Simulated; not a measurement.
# Er2SrNi2, r2SCAN +U: a self-consistent calculation at fixed positions

Program: an electronic-structure code (development build), plane waves with its own PAW datasets. The cell is a known structure type with other elements put in, at an estimated volume. It was generated, and needn't be a real material.

## Input

Lengths are in Å, energies in eV and positions fractional. Keys for the starting density, mixing and convergence are left out.

```yaml
crystal:
  lattice:
    - [0.0, 4.035011, 0.0]
    - [4.035011, 0.0, 0.0]
    - [2.017506, 2.017506, -6.173759]
  atoms:
    - { symbol: Er, position: [0.3525, 0.3525, 0.295] }
    - { symbol: Er, position: [0.6475, 0.6475, 0.705] }
    - { symbol: Sr, position: [0.0, 0.0, 0.0] }
    - { symbol: Ni, position: [0.75, 0.25, 0.5] }
    - { symbol: Ni, position: [0.25, 0.75, 0.5] }
kpoints:
  mp_grid: { grid: [5, 5, 3], shift: [0.5, 0.5, 0.5] }
magnetization:
  spin_polarized: false
scf:
  occupations: { method: fermi_dirac }
hamiltonian:
  pseudopotentials: { kind: paw }
  xc: r2scan
  hubbard:
    projectors: all-electron-ortho-atomic
    sites:
      - { species: Er, l: f, u_eff: 6.01 }
      - { species: Ni, l: d, u_eff: 5.76 }
basis:
  ecutwfc: 500
```

## Result

- Free energy: -39428.4611 eV per cell, -7885.6922 eV per atom (its zero depends on the PAW datasets)
- Energy extrapolated to zero smearing: -39428.4150 eV per cell
- Valence electrons: 90
- k-points at the start of the run: 38 (the crystal's symmetry wasn't imposed)
- Spin: not polarised

Electrons near each atom are the smooth valence density's integral over a sphere (radii in Å: Er 1.40, Sr 1.40, Ni 1.38). The spheres may overlap, only waves up to 11 Å⁻¹ are summed, and the values aren't ionic charges.

| Atom | Electrons |
|---|---|
| Er 1 | 20.54 |
| Er 2 | 20.54 |
| Sr 3 | 8.19 |
| Ni 4 | 18.08 |
| Ni 5 | 18.07 |

Eigenvalues of the Hubbard occupation matrices (for one spin):

- Er 1 4f: 0.00 0.98 0.98 0.99 0.99 1.00 1.00
- Er 2 4f: 0.00 0.98 0.98 0.99 0.99 1.00 1.00
- Ni 4 3d: 0.85 0.89 0.94 0.94 0.94
- Ni 5 3d: 0.86 0.90 0.94 0.94 0.94

Long-wave Fourier components of the smooth valence density, as its integral over the cell times exp(-iG·r), in electrons:

| h k l | d, Å | Re | Im |
|---|---|---|---|
| 0 0 1 | 6.174 | -36.7 | 0.00 |
| 0 1 1 | 3.835 | -14.2 | 0.00 |
| 1 0 1 | 3.835 | -14.2 | 0.00 |
| 0 1 0 | 3.835 | -14.2 | 0.00 |
| 1 0 0 | 3.835 | -14.2 | 0.00 |
| 0 0 2 | 3.087 | 7.46 | 0.00 |
| 0 1 2 | 2.881 | 31.0 | 0.00 |
| 1 0 2 | 2.881 | 31.0 | 0.00 |
| 0 1 -1 | 2.881 | 31.0 | 0.00 |
| 1 0 -1 | 2.881 | 31.0 | 0.00 |
| 1 -1 0 | 2.853 | 5.72 | 0.00 |
| 1 1 1 | 2.853 | 5.72 | 0.00 |
| 1 1 2 | 2.590 | 21.8 | 0.00 |
| 1 -1 1 | 2.590 | 21.8 | 0.00 |

This state isn't known to be the ground state.
